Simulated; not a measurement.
# BeK4As2, r2SCAN: a self-consistent calculation at fixed positions

Program: an electronic-structure code (development build), plane waves with its own PAW datasets. The cell is strained, with displaced atoms. It was generated, and needn't be a real material.

## Input

Lengths are in Å, energies in eV and positions fractional. Keys for the starting density, mixing and convergence are left out.

```yaml
crystal:
  lattice:
    - [2.79896, 4.909591, -0.159608]
    - [-2.879111, 4.955866, 0.05599]
    - [-0.299676, -3.37905, 8.803342]
  atoms:
    - { symbol: Be, position: [0.992927, 0.016205, 0.00187] }
    - { symbol: K, position: [0.392403, 0.392143, 0.128411] }
    - { symbol: K, position: [0.59429, 0.649011, 0.866136] }
    - { symbol: As, position: [0.068416, 0.08934, 0.248601] }
    - { symbol: As, position: [0.923724, 0.91193, 0.758752] }
    - { symbol: K, position: [0.231805, 0.228616, 0.63435] }
    - { symbol: K, position: [0.790259, 0.795799, 0.357445] }
kpoints:
  mp_grid: { grid: [4, 4, 2], shift: [0.5, 0.5, 0.5] }
magnetization:
  spin_polarized: false
scf:
  occupations: { method: fermi_dirac }
  lower_state_search: "off"
hamiltonian:
  pseudopotentials: { kind: paw }
  xc: r2scan
basis:
  ecutwfc: 500
```

## Result

- Free energy: -15996.1057 eV per cell, -2285.1580 eV per atom (its zero depends on the PAW datasets)
- Energy extrapolated to zero smearing: -15996.1057 eV per cell
- Valence electrons: 68
- k-points at the start of the run: 16
- Spin: not polarised

Electrons near each atom are the smooth valence density's integral over a sphere (radii in Å: Be 1.31, K 1.40, As 1.40). The spheres may overlap, only waves up to 11 Å⁻¹ are summed, and the values aren't ionic charges.

| Atom | Electrons |
|---|---|
| Be 1 | 1.84 |
| K 2 | 7.84 |
| K 3 | 7.84 |
| As 4 | 14.08 |
| As 5 | 14.08 |
| K 6 | 7.83 |
| K 7 | 7.83 |

Long-wave Fourier components of the smooth valence density, as its integral over the cell times exp(-iG·r), in electrons:

| h k l | d, Å | Re | Im |
|---|---|---|---|
| 0 0 1 | 8.749 | 3.22 | -0.13 |
| 0 1 0 | 4.914 | 16.8 | 0.79 |
| 1 1 -1 | 4.866 | 19.0 | 1.15 |
| 1 0 0 | 4.730 | 15.9 | 0.00 |
| 1 0 -1 | 4.688 | -0.05 | 1.69 |
| 1 1 0 | 4.583 | 4.09 | 1.85 |
| 0 1 -1 | 4.550 | 4.27 | 1.26 |
| 0 0 2 | 4.374 | -27.2 | 1.00 |
| 0 1 1 | 4.060 | -16.0 | 1.25 |
| 1 1 -2 | 3.984 | -16.2 | -0.58 |
| 1 0 1 | 3.779 | -12.9 | -1.02 |
| 1 0 -2 | 3.715 | -0.33 | -2.64 |
| 1 1 1 | 3.556 | 1.70 | -1.87 |
| 0 1 -2 | 3.506 | 1.92 | -3.59 |

This state isn't known to be the ground state.
